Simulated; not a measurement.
# Pb2Li2N2, PBE: a self-consistent calculation at fixed positions

Program: an electronic-structure code (development build), plane waves with its own PAW datasets. The cell is a known structure type with other elements put in, at an estimated volume. It was generated, and needn't be a real material.

## Input

Lengths are in Å, energies in eV and positions fractional. Keys for the starting density, mixing and convergence are left out.

```yaml
crystal:
  lattice:
    - [3.795317, 0.0, 0.0]
    - [0.0, 3.795317, 0.0]
    - [0.0, 0.0, 6.682937]
  atoms:
    - { symbol: Pb, position: [0.0, 0.5, 0.2] }
    - { symbol: Pb, position: [0.5, 0.0, 0.8] }
    - { symbol: Li, position: [0.0, 0.0, 0.0] }
    - { symbol: Li, position: [0.5, 0.5, 0.0] }
    - { symbol: "N", position: [0.0, 0.5, 0.65] }
    - { symbol: "N", position: [0.5, 0.0, 0.35] }
kpoints:
  mp_grid: { grid: [5, 5, 3], shift: [0.0, 0.0, 0.0] }
magnetization:
  spin_polarized: false
scf:
  occupations: { method: cold, width: 0.0127 }
  lower_state_search: "off"
hamiltonian:
  pseudopotentials: { kind: paw }
  xc: pbe
basis:
  ecutwfc: 420
```

## Result

- Free energy: -24980.1095 eV per cell, -4163.3516 eV per atom (its zero depends on the PAW datasets)
- Energy extrapolated to zero smearing: -24980.1095 eV per cell
- Valence electrons: 44
- k-points at the start of the run: 12
- Spin: not polarised

Electrons near each atom are the smooth valence density's integral over a sphere (radii in Å: Pb 1.40, Li 1.40, N 1.02). The spheres may overlap, only waves up to 11 Å⁻¹ are summed, and the values aren't ionic charges.

| Atom | Electrons |
|---|---|
| Pb 1 | 12.06 |
| Pb 2 | 12.06 |
| Li 3 | 3.78 |
| Li 4 | 3.78 |
| N 5 | 4.27 |
| N 6 | 4.27 |

Long-wave Fourier components of the smooth valence density, as its integral over the cell times exp(-iG·r), in electrons:

| h k l | d, Å | Re | Im |
|---|---|---|---|
| 0 0 1 | 6.683 | 7.10 | 0.00 |
| 0 0 2 | 3.341 | -11.5 | 0.00 |
| 0 1 1 | 3.300 | 0.00 | 9.60 |
| 0 1 -1 | 3.300 | 0.00 | -9.60 |
| 1 0 1 | 3.300 | 0.00 | -9.60 |
| 1 0 -1 | 3.300 | 0.00 | 9.60 |
| 1 1 0 | 2.684 | -15.5 | 0.00 |
| 1 -1 0 | 2.684 | -15.5 | 0.00 |
| 0 1 2 | 2.508 | 0.00 | 12.4 |
| 0 1 -2 | 2.508 | 0.00 | -12.4 |
| 1 0 2 | 2.508 | 0.00 | -12.4 |
| 1 0 -2 | 2.508 | 0.00 | 12.4 |
| 1 1 1 | 2.490 | 2.62 | 0.00 |
| 1 1 -1 | 2.490 | 2.62 | 0.00 |

This state isn't known to be the ground state.
